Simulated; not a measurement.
# Cu4Si3Sr2, PBE: a self-consistent calculation at fixed positions

Program: an electronic-structure code (development build), plane waves with its own PAW datasets. The cell is a crystal's, with a point defect. It was generated, and needn't be a real material.

## Input

Lengths are in Å, energies in eV and positions fractional. Keys for the starting density, mixing and convergence are left out.

```yaml
crystal:
  lattice:
    - [-2.094016, 6.388385, 4.945175]
    - [4.249313, 0.042605, -0.027944]
    - [2.179226, 2.126933, -4.9062]
  atoms:
    - { symbol: Cu, position: [0.368802, 0.231419, 0.865541] }
    - { symbol: Cu, position: [0.893568, 0.248396, 0.387697] }
    - { symbol: Cu, position: [0.115933, 0.744029, 0.624452] }
    - { symbol: Cu, position: [0.630518, 0.767879, 0.135348] }
    - { symbol: Si, position: [0.696517, 0.376008, 0.927877] }
    - { symbol: Si, position: [0.316879, 0.638188, 0.079433] }
    - { symbol: Si, position: [0.812692, 0.599696, 0.592497] }
    - { symbol: Sr, position: [0.985172, 0.008835, 0.007525] }
    - { symbol: Sr, position: [0.514422, 0.965099, 0.523032] }
kpoints:
  mp_grid: { grid: [3, 5, 4], shift: [0.5, 0.0, 0.0] }
magnetization:
  spin_polarized: false
scf:
  occupations: { method: fermi_dirac }
  lower_state_search: "off"
hamiltonian:
  pseudopotentials: { kind: paw }
  xc: pbe
basis:
  ecutwfc: 420
```

## Result

- Free energy: -35497.5625 eV per cell, -3944.1736 eV per atom (its zero depends on the PAW datasets)
- Energy extrapolated to zero smearing: -35497.4980 eV per cell
- Valence electrons: 108
- k-points at the start of the run: 31
- Spin: not polarised

Electrons near each atom are the smooth valence density's integral over a sphere (radii in Å: Cu 1.40, Si 1.40, Sr 1.40). The spheres may overlap, only waves up to 11 Å⁻¹ are summed, and the values aren't ionic charges.

| Atom | Electrons |
|---|---|
| Cu 1 | 18.44 |
| Cu 2 | 18.42 |
| Cu 3 | 18.35 |
| Cu 4 | 18.62 |
| Si 5 | 3.58 |
| Si 6 | 3.23 |
| Si 7 | 3.62 |
| Sr 8 | 8.15 |
| Sr 9 | 8.12 |

Long-wave Fourier components of the smooth valence density, as its integral over the cell times exp(-iG·r), in electrons:

| h k l | d, Å | Re | Im |
|---|---|---|---|
| 1 0 0 | 7.837 | 1.90 | 3.93 |
| 0 0 1 | 5.160 | 0.06 | 3.01 |
| 1 0 -1 | 4.902 | -52.9 | -1.61 |
| 2 0 0 | 3.918 | 10.9 | 1.26 |
| 1 -1 -1 | 3.917 | 1.88 | 1.41 |
| 1 0 1 | 3.891 | 6.47 | -1.70 |
| 0 1 0 | 3.879 | 10.9 | 2.17 |
| 0 1 1 | 3.767 | 4.61 | -2.32 |
| 1 -1 0 | 3.692 | -0.95 | 2.07 |
| 2 0 -1 | 3.575 | -4.71 | 2.10 |
| 1 1 0 | 3.295 | -3.90 | -1.68 |
| 2 -1 -1 | 3.289 | 0.60 | 1.21 |
| 1 1 1 | 3.038 | -44.8 | 0.83 |
| 2 -1 0 | 2.977 | -45.7 | 1.39 |

This state isn't known to be the ground state.
